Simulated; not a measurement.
# Sc3NiBr4, PBE: a self-consistent calculation at fixed positions

Program: an electronic-structure code (development build), plane waves with its own PAW datasets. The cell is a known structure type with other elements put in, then strained and with its atoms displaced. It was generated, and needn't be a real material.

## Input

Lengths are in Å, energies in eV and positions fractional. Keys for the starting density, mixing and convergence are left out.

```yaml
crystal:
  lattice:
    - [-0.006233, 5.477308, 0.147046]
    - [4.107561, -0.004825, -0.113866]
    - [2.252311, 2.534651, -7.234467]
  atoms:
    - { symbol: Sc, position: [0.990468, 0.489911, 0.993935] }
    - { symbol: Sc, position: [0.679834, 0.684285, 0.626339] }
    - { symbol: Sc, position: [0.310591, 0.326347, 0.385246] }
    - { symbol: Ni, position: [0.486526, 0.982969, 0.011111] }
    - { symbol: Br, position: [0.034511, 0.868289, 0.241524] }
    - { symbol: Br, position: [0.707669, 0.897293, 0.239014] }
    - { symbol: Br, position: [0.959921, 0.131744, 0.752111] }
    - { symbol: Br, position: [0.291516, 0.121758, 0.753323] }
kpoints:
  mp_grid: { grid: [4, 5, 3], shift: [0.0, 0.5, 0.0] }
magnetization:
  spin_polarized: false
scf:
  occupations: { method: fermi_dirac }
  lower_state_search: "off"
hamiltonian:
  pseudopotentials: { kind: paw }
  xc: pbe
basis:
  ecutwfc: 420
```

## Result

- Free energy: -23362.8904 eV per cell, -2920.3613 eV per atom (its zero depends on the PAW datasets)
- Energy extrapolated to zero smearing: -23362.7719 eV per cell
- Valence electrons: 79
- k-points at the start of the run: 31
- Spin: not polarised

Electrons near each atom are the smooth valence density's integral over a sphere (radii in Å: Sc 1.40, Ni 1.38, Br 1.40). The spheres may overlap, only waves up to 11 Å⁻¹ are summed, and the values aren't ionic charges.

| Atom | Electrons |
|---|---|
| Sc 1 | 9.62 |
| Sc 2 | 9.46 |
| Sc 3 | 9.48 |
| Ni 4 | 17.50 |
| Br 5 | 7.12 |
| Br 6 | 7.15 |
| Br 7 | 7.08 |
| Br 8 | 7.11 |

Long-wave Fourier components of the smooth valence density, as its integral over the cell times exp(-iG·r), in electrons:

| h k l | d, Å | Re | Im |
|---|---|---|---|
| 0 0 1 | 7.235 | 13.5 | -0.28 |
| 1 0 0 | 5.212 | -7.32 | -0.89 |
| 1 0 1 | 5.028 | -6.03 | 0.84 |
| 0 1 1 | 4.006 | 14.6 | 0.03 |
| 0 1 0 | 3.891 | 12.3 | 0.98 |
| 1 0 -1 | 3.720 | 0.86 | -1.06 |
| 0 0 2 | 3.617 | 8.28 | -2.22 |
| 1 0 2 | 3.524 | 0.55 | 0.95 |
| 1 -1 0 | 3.282 | -1.74 | 1.44 |
| 1 1 1 | 3.282 | -0.30 | -3.36 |
| 0 1 2 | 3.214 | 10.8 | -2.76 |
| 1 -1 -1 | 3.080 | -29.7 | -1.55 |
| 0 1 -1 | 3.043 | 11.5 | 2.67 |
| 1 1 2 | 3.002 | -29.2 | -1.51 |

This state isn't known to be the ground state.
